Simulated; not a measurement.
# Be4C2Cu2Zn2, PBE: a self-consistent calculation at fixed positions

Program: an electronic-structure code (development build), plane waves with its own PAW datasets. The cell is a stack of two films. It was generated, and needn't be a real material.

## Input

Lengths are in Å, energies in eV and positions fractional. Keys for the starting density, mixing and convergence are left out.

```yaml
crystal:
  lattice:
    - [3.049714, -0.00314, 0.010366]
    - [-0.780176, 2.844815, 0.009812]
    - [0.040626, 0.052388, 12.119904]
  atoms:
    - { symbol: Be, position: [0.8266, 0.358697, 0.150356] }
    - { symbol: Be, position: [0.11017, 0.022351, 0.362524] }
    - { symbol: Be, position: [0.107737, 0.979395, 0.05097] }
    - { symbol: Be, position: [0.433209, 0.641305, 0.261097] }
    - { symbol: C, position: [0.416058, 0.635457, 0.106198] }
    - { symbol: C, position: [0.811157, 0.353116, 0.321216] }
    - { symbol: Cu, position: [0.995899, 0.380555, 0.652794] }
    - { symbol: Cu, position: [0.958155, 0.312554, 0.901736] }
    - { symbol: Zn, position: [0.47182, 0.861587, 0.516715] }
    - { symbol: Zn, position: [0.448852, 0.873015, 0.770441] }
kpoints:
  mp_grid: { grid: [6, 6, 2], shift: [0.5, 0.5, 0.5] }
magnetization:
  spin_polarized: false
scf:
  occupations: { method: fermi_dirac }
  lower_state_search: "off"
hamiltonian:
  pseudopotentials: { kind: paw }
  xc: pbe
basis:
  ecutwfc: 420
```

## Result

- Free energy: -20757.3665 eV per cell, -2075.7367 eV per atom (its zero depends on the PAW datasets)
- Energy extrapolated to zero smearing: -20757.3258 eV per cell
- Valence electrons: 78
- k-points at the start of the run: 36
- Spin: not polarised

Electrons near each atom are the smooth valence density's integral over a sphere (radii in Å: Be 1.31, C 1.06, Cu 1.40, Zn 1.40). The spheres may overlap, only waves up to 11 Å⁻¹ are summed, and the values aren't ionic charges.

| Atom | Electrons |
|---|---|
| Be 1 | 2.85 |
| Be 2 | 2.84 |
| Be 3 | 2.64 |
| Be 4 | 2.81 |
| C 5 | 3.97 |
| C 6 | 3.95 |
| Cu 7 | 18.67 |
| Cu 8 | 18.47 |
| Zn 9 | 11.25 |
| Zn 10 | 11.51 |

Long-wave Fourier components of the smooth valence density, as its integral over the cell times exp(-iG·r), in electrons:

| h k l | d, Å | Re | Im |
|---|---|---|---|
| 0 0 1 | 12.119 | -2.71 | 27.6 |
| 0 0 2 | 6.060 | -2.49 | -0.74 |
| 0 0 3 | 4.040 | 0.77 | 11.0 |
| 0 0 4 | 3.030 | -10.7 | 6.74 |
| 1 0 0 | 2.940 | 11.7 | 0.55 |
| 1 0 1 | 2.863 | 9.64 | 13.6 |
| 1 0 -1 | 2.852 | 6.98 | -9.11 |
| 0 1 0 | 2.844 | -7.47 | -10.8 |
| 0 1 1 | 2.774 | 4.89 | -11.6 |
| 0 1 -1 | 2.763 | -11.9 | -5.29 |
| 1 0 2 | 2.655 | -5.99 | 2.18 |
| 1 0 -2 | 2.636 | 3.73 | -1.23 |
| 0 1 2 | 2.583 | 7.96 | 6.21 |
| 0 1 -2 | 2.566 | -3.16 | -4.72 |

This state isn't known to be the ground state.
